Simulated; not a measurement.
# Ru3Zr3Si3, r2SCAN: a self-consistent calculation at fixed positions

Program: an electronic-structure code (development build), plane waves with its own PAW datasets. The cell is a slab in vacuum. It was generated, and needn't be a real material.

## Input

Lengths are in Å, energies in eV and positions fractional. Keys for the starting density, mixing and convergence are left out.

```yaml
crystal:
  lattice:
    - [3.737904, 0.0, 0.0]
    - [-0.14762, 6.635775, 0.0]
    - [0.0, 0.0, 22.26556179]
  atoms:
    - { symbol: Ru, position: [0.031554, 0.294634, 0.39685948] }
    - { symbol: Ru, position: [0.990482, 0.921729, 0.47168896] }
    - { symbol: Ru, position: [0.990421, 0.282677, 0.51855741] }
    - { symbol: Zr, position: [0.5121, 0.940718, 0.5711662] }
    - { symbol: Zr, position: [0.443125, 0.59493, 0.46150882] }
    - { symbol: Zr, position: [0.490941, 0.453159, 0.61824453] }
    - { symbol: Si, position: [0.468647, 0.175448, 0.47368207] }
    - { symbol: Si, position: [0.948327, 0.650317, 0.55036248] }
    - { symbol: Si, position: [0.981703, 0.683467, 0.38175547] }
kpoints:
  mp_grid: { grid: [5, 3, 1], shift: [0.0, 0.5, 0.0] }
magnetization:
  spin_polarized: false
scf:
  occupations: { method: fermi_dirac }
  lower_state_search: "off"
hamiltonian:
  pseudopotentials: { kind: paw }
  xc: r2scan
efield:
  axis: 3
  dipole_correction: true
basis:
  ecutwfc: 500
```

## Result

- Free energy: -32171.7954 eV per cell, -3574.6439 eV per atom (its zero depends on the PAW datasets)
- Energy extrapolated to zero smearing: -32171.6474 eV per cell
- Valence electrons: 96
- k-points at the start of the run: 8
- Spin: not polarised

Electrons near each atom are the smooth valence density's integral over a sphere (radii in Å: Ru 1.40, Zr 1.40, Si 1.40). The spheres may overlap, only waves up to 11 Å⁻¹ are summed, and the values aren't ionic charges.

| Atom | Electrons |
|---|---|
| Ru 1 | 14.92 |
| Ru 2 | 15.37 |
| Ru 3 | 15.54 |
| Zr 4 | 9.97 |
| Zr 5 | 10.13 |
| Zr 6 | 9.84 |
| Si 7 | 4.22 |
| Si 8 | 3.77 |
| Si 9 | 3.20 |

Long-wave Fourier components of the smooth valence density, as its integral over the cell times exp(-iG·r), in electrons:

| h k l | d, Å | Re | Im |
|---|---|---|---|
| 0 0 1 | 22.266 | -85.3 | -2.36 |
| 0 0 2 | 11.133 | 58.4 | 4.50 |
| 0 0 3 | 7.422 | -27.9 | -5.93 |
| 0 1 0 | 6.636 | -4.56 | -11.9 |
| 0 1 1 | 6.359 | -1.38 | 9.24 |
| 0 1 -1 | 6.359 | 4.69 | 10.2 |
| 0 1 2 | 5.700 | 9.45 | -4.44 |
| 0 1 -2 | 5.700 | 0.65 | -4.24 |
| 0 0 4 | 5.566 | 5.39 | 6.21 |
| 0 1 3 | 4.947 | -13.9 | 0.15 |
| 0 1 -3 | 4.947 | -8.17 | -3.34 |
| 0 0 5 | 4.453 | 3.91 | -5.41 |
| 0 1 4 | 4.265 | 10.7 | 1.73 |
| 0 1 -4 | 4.265 | 14.3 | 8.44 |

This state isn't known to be the ground state.
